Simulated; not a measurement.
# F2O2KAm, r2SCAN with spin-orbit coupling: a self-consistent calculation at fixed positions

Program: an electronic-structure code (development build), plane waves with its own PAW datasets. The cell matches entry 4124620 of the Crystallography Open Database, at 1.038 times its volume per atom.

## Input

Lengths are in Å, energies in eV and positions fractional. Keys for the starting density, mixing and convergence are left out.

```yaml
crystal:
  lattice:
    - [1.328688, -4.059114, 0.0]
    - [5.535927, 4.059114, 0.0]
    - [0.0, -2.247017, 3.632181]
  atoms:
    - { symbol: F, position: [0.356, 0.068, 0.356] }
    - { symbol: F, position: [0.644, 0.932, 0.644] }
    - { symbol: O, position: [0.102, 0.306, 0.102] }
    - { symbol: O, position: [0.898, 0.694, 0.898] }
    - { symbol: K, position: [0.5, 0.5, 0.5] }
    - { symbol: Am, position: [0.0, 0.0, 0.0], spin: 6, spin_axis: [0.0, -0.5261, 0.85042] }
kpoints:
  mp_grid: { grid: [5, 3, 5], shift: [0.5, 0.5, 0.5] }
magnetization:
  noncollinear: true
  spin_orbit: true
scf:
  occupations: { method: methfessel_paxton, width: 0.2256 }
hamiltonian:
  pseudopotentials: { kind: paw_fr }
  xc: r2scan
basis:
  ecutwfc: 500
```

## Result

- Free energy: -19899.4449 eV per cell, -3316.5742 eV per atom (its zero depends on the PAW datasets)
- Energy extrapolated to zero smearing: -19899.4500 eV per cell
- Valence electrons: 52
- k-points at the start of the run: 38
- Spin: spinor wavefunctions
- Total spin moment of the cell: about (0.0, -2.0, 3.2) μB

Electrons near each atom are the smooth valence density's integral over a sphere (radii in Å: F 0.96, O 0.95, K 1.40, Am 1.40). The spheres may overlap, only waves up to 11 Å⁻¹ are summed, and the values aren't ionic charges. The spin moments are the program's own, under a smooth weight round each atom that overlaps its neighbours', so an atom can show some of a neighbour's spin and they needn't add up to the total.

| Atom | Electrons | Spin moment (x, y, z), μB |
|---|---|---|
| F 1 | 6.74 | 0.00, -0.04, 0.07 |
| F 2 | 6.74 | 0.00, -0.04, 0.07 |
| O 3 | 5.63 | 0.00, 0.09, -0.15 |
| O 4 | 5.63 | 0.00, 0.09, -0.15 |
| K 5 | 7.85 | 0.00, 0.00, -0.01 |
| Am 6 | 14.57 | 0.00, -2.12, 3.42 |

Long-wave Fourier components of the smooth valence density, as the integral over the cell of the density times exp(-iG·r), in electrons:

| h k l | d, Å | Re | Im |
|---|---|---|---|
| 0 1 0 | 6.406 | 14.6 | 0.00 |
| 0 0 1 | 3.632 | 4.85 | 0.00 |
| 1 0 0 | 3.632 | 4.85 | 0.00 |
| 1 -1 1 | 3.632 | 4.85 | 0.00 |
| 0 1 -1 | 3.452 | 15.5 | 0.00 |
| 1 -1 0 | 3.452 | 15.5 | 0.00 |
| 1 0 1 | 3.452 | 15.5 | 0.00 |
| 0 2 0 | 3.203 | 14.7 | 0.00 |
| 1 1 0 | 2.931 | -3.88 | 0.00 |
| 0 1 1 | 2.931 | -3.88 | 0.00 |
| 1 -2 1 | 2.931 | -3.88 | 0.00 |
| 0 2 -1 | 2.665 | -3.43 | 0.00 |
| 1 1 1 | 2.665 | -3.43 | 0.00 |
| 1 -2 0 | 2.665 | -3.41 | 0.00 |

This state isn't known to be the ground state. An open f shell has many self-consistent states, and a run often ends in a higher one.
